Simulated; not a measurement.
# Ni2NdSi2, r2SCAN: a self-consistent calculation at fixed positions

Program: an electronic-structure code (development build), plane waves with its own PAW datasets. The cell is strained, with displaced atoms. It was generated, and needn't be a real material.

## Input

Lengths are in Å, energies in eV and positions fractional. Keys for the starting density, mixing and convergence are left out.

```yaml
crystal:
  lattice:
    - [-0.083695, 3.984777, 0.006104]
    - [4.016696, -0.083695, -0.058748]
    - [2.036598, 1.943258, -4.971437]
  atoms:
    - { symbol: Ni, position: [0.72959, 0.258836, 0.458943] }
    - { symbol: Ni, position: [0.271227, 0.80544, 0.505445] }
    - { symbol: Nd, position: [0.058098, 0.998915, 0.020692] }
    - { symbol: Si, position: [0.418326, 0.382414, 0.261066] }
    - { symbol: Si, position: [0.741887, 0.594827, 0.741903] }
kpoints:
  mp_grid: { grid: [5, 5, 4], shift: [0.5, 0.5, 0.5] }
magnetization:
  spin_polarized: false
scf:
  occupations: { method: cold, width: 0.0259 }
hamiltonian:
  pseudopotentials: { kind: paw }
  xc: r2scan
basis:
  ecutwfc: 500
```

## Result

- Free energy: -20313.0758 eV per cell, -4062.6152 eV per atom (its zero depends on the PAW datasets)
- Energy extrapolated to zero smearing: -20313.0755 eV per cell
- Valence electrons: 58
- k-points at the start of the run: 50
- Spin: not polarised

Electrons near each atom are the smooth valence density's integral over a sphere (radii in Å: Ni 1.38, Nd 1.40, Si 1.40). The spheres may overlap, only waves up to 11 Å⁻¹ are summed, and the values aren't ionic charges.

| Atom | Electrons |
|---|---|
| Ni 1 | 18.13 |
| Ni 2 | 18.15 |
| Nd 3 | 11.56 |
| Si 4 | 4.31 |
| Si 5 | 3.74 |

Long-wave Fourier components of the smooth valence density, as its integral over the cell times exp(-iG·r), in electrons:

| h k l | d, Å | Re | Im |
|---|---|---|---|
| 0 0 1 | 4.944 | -21.9 | -4.92 |
| 0 1 1 | 3.756 | -2.44 | -0.38 |
| 1 0 0 | 3.696 | 2.16 | -2.05 |
| 1 0 1 | 3.691 | 12.9 | -1.57 |
| 0 1 0 | 3.682 | 9.69 | -1.03 |
| 1 -1 0 | 2.888 | -19.1 | -8.69 |
| 1 1 1 | 2.769 | -17.2 | -1.29 |
| 0 1 2 | 2.583 | 16.9 | -1.01 |
| 1 0 -1 | 2.542 | 5.43 | -1.68 |
| 1 0 2 | 2.536 | -5.31 | -5.67 |
| 1 -1 -1 | 2.518 | 28.8 | 1.32 |
| 0 1 -1 | 2.512 | 5.69 | 0.75 |
| 0 0 2 | 2.472 | 26.4 | 4.02 |
| 1 -1 1 | 2.470 | 27.5 | 5.06 |

This state isn't known to be the ground state.
